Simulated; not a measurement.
# BiAgCs2Br6, B3LYP5: a self-consistent calculation at fixed positions

Program: an electronic-structure code (development build), plane waves with its own PAW datasets. The cell matches entry 4131244 of the Crystallography Open Database, at 1.029 times its volume per atom.

## Input

Lengths are in Å, energies in eV and positions fractional. Keys for the starting density, mixing and convergence are left out.

```yaml
crystal:
  lattice:
    - [0.0, 5.669355, 5.669355]
    - [5.669355, 0.0, 5.669355]
    - [5.669355, 5.669355, 0.0]
  atoms:
    - { symbol: Bi, position: [0.0, 0.0, 0.0] }
    - { symbol: Ag, position: [0.5, 0.5, 0.5] }
    - { symbol: Cs, position: [0.25, 0.25, 0.25] }
    - { symbol: Cs, position: [0.75, 0.75, 0.75] }
    - { symbol: Br, position: [0.25055, 0.74945, 0.25055] }
    - { symbol: Br, position: [0.25055, 0.74945, 0.74945] }
    - { symbol: Br, position: [0.74945, 0.25055, 0.74945] }
    - { symbol: Br, position: [0.74945, 0.25055, 0.25055] }
    - { symbol: Br, position: [0.25055, 0.25055, 0.74945] }
    - { symbol: Br, position: [0.74945, 0.74945, 0.25055] }
kpoints:
  mp_grid: { grid: [2, 2, 2], shift: [0, 0, 0] }
magnetization:
  spin_polarized: false
scf:
  occupations: { method: fermi_dirac, width: 0.0672 }
hamiltonian:
  pseudopotentials: { kind: paw }
  xc: b3lyp5
basis:
  ecutwfc: 420
```

## Result

The hybrid ran on the mesh above. Its free energy and density were then corrected to a 3×3×3 mesh, by adding the change that a BLYP run showed between the two meshes.

- Free energy: -48116.0359 eV per cell, -4811.6036 eV per atom (its zero depends on the PAW datasets)
- Valence electrons: 94
- k-points at the start of the run: 3
- Spin: not polarised

Electrons near each atom are the smooth valence density's integral over a sphere (radii in Å: Bi 1.40, Ag 1.40, Cs 1.40, Br 1.40). The spheres may overlap, only waves up to 11 Å⁻¹ are summed, and the values aren't ionic charges.

| Atom | Electrons |
|---|---|
| Bi 1 | 12.57 |
| Ag 2 | 17.89 |
| Cs 3 | 6.67 |
| Cs 4 | 6.67 |
| Br 5 | 6.10 |
| Br 6 | 6.10 |
| Br 7 | 6.10 |
| Br 8 | 6.10 |
| Br 9 | 6.10 |
| Br 10 | 6.10 |

Long-wave Fourier components of the smooth valence density, as its integral over the cell times exp(-iG·r), in electrons:

| h k l | d, Å | Re | Im |
|---|---|---|---|
| 0 0 1 | 6.546 | -4.74 | 0.00 |
| 0 1 0 | 6.546 | -4.74 | 0.00 |
| 1 0 0 | 6.546 | -4.74 | 0.00 |
| 1 1 1 | 6.546 | -4.74 | 0.00 |
| 0 1 1 | 5.669 | 27.1 | 0.00 |
| 1 0 1 | 5.669 | 27.1 | 0.00 |
| 1 1 0 | 5.669 | 27.1 | 0.00 |
| 0 1 -1 | 4.009 | 25.4 | 0.00 |
| 1 0 -1 | 4.009 | 25.4 | 0.00 |
| 1 1 2 | 4.009 | 25.4 | 0.00 |
| 1 -1 0 | 4.009 | 25.4 | 0.00 |
| 1 2 1 | 4.009 | 25.4 | 0.00 |
| 2 1 1 | 4.009 | 25.4 | 0.00 |
| 0 1 2 | 3.419 | -4.91 | 0.00 |

This state isn't known to be the ground state.
